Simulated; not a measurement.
# B2Co3Y, a composed functional: a self-consistent calculation at fixed positions

Program: an electronic-structure code (development build), plane waves with its own PAW datasets. The cell matches entry 1510627 of the Crystallography Open Database, at 0.989 times its volume per atom.

## Input

Lengths are in Å, energies in eV and positions fractional. Keys for the starting density, mixing and convergence are left out.

```yaml
crystal:
  lattice:
    - [2.501303, 4.332381, 0.0]
    - [-2.501303, 4.332381, 0.0]
    - [0.0, 0.0, 3.013918]
  atoms:
    - { symbol: B, position: [0.3333, 0.3334, 0.0] }
    - { symbol: B, position: [0.6666, 0.6667, 0.0] }
    - { symbol: Co, position: [0.5, 0.5, 0.5] }
    - { symbol: Co, position: [0.5, 0.0, 0.5] }
    - { symbol: Co, position: [0.0, 0.5, 0.5] }
    - { symbol: "Y", position: [0.0, 0.0, 0.0] }
kpoints:
  mp_grid: { grid: [4, 4, 6], shift: [0.0, 0.0, 0.0] }
magnetization:
  spin_polarized: false
scf:
  occupations: { method: fermi_dirac }
  lower_state_search: "off"
hamiltonian:
  pseudopotentials: { kind: paw }
  xc: { exchange: slater, correlation: lyp }
basis:
  ecutwfc: 420
```

## Result

- Free energy: -19098.2863 eV per cell, -3183.0477 eV per atom (its zero depends on the PAW datasets)
- Energy extrapolated to zero smearing: -19098.2319 eV per cell
- Valence electrons: 68
- k-points at the start of the run: 28
- Spin: not polarised

Electrons near each atom are the smooth valence density's integral over a sphere (radii in Å: B 1.15, Co 1.39, Y 1.40). The spheres may overlap, only waves up to 11 Å⁻¹ are summed, and the values aren't ionic charges.

| Atom | Electrons |
|---|---|
| B 1 | 3.00 |
| B 2 | 3.00 |
| Co 3 | 17.42 |
| Co 4 | 17.42 |
| Co 5 | 17.42 |
| Y 6 | 8.99 |

Long-wave Fourier components of the smooth valence density, as its integral over the cell times exp(-iG·r), in electrons:

| h k l | d, Å | Re | Im |
|---|---|---|---|
| 0 1 0 | 4.332 | -9.20 | 0.00 |
| 1 0 0 | 4.332 | -9.20 | 0.00 |
| 1 1 0 | 4.332 | -9.20 | 0.00 |
| 0 0 1 | 3.014 | -29.9 | 0.00 |
| 1 -1 0 | 2.501 | -5.38 | 0.00 |
| 1 2 0 | 2.501 | -5.38 | 0.00 |
| 2 1 0 | 2.501 | -5.38 | 0.00 |
| 0 1 1 | 2.474 | 14.4 | 0.00 |
| 0 1 -1 | 2.474 | 14.4 | 0.00 |
| 1 0 1 | 2.474 | 14.4 | 0.00 |
| 1 0 -1 | 2.474 | 14.4 | 0.00 |
| 1 1 1 | 2.474 | 14.4 | 0.00 |
| 1 1 -1 | 2.474 | 14.4 | 0.00 |
| 0 2 0 | 2.166 | 33.1 | 0.00 |

This state isn't known to be the ground state.
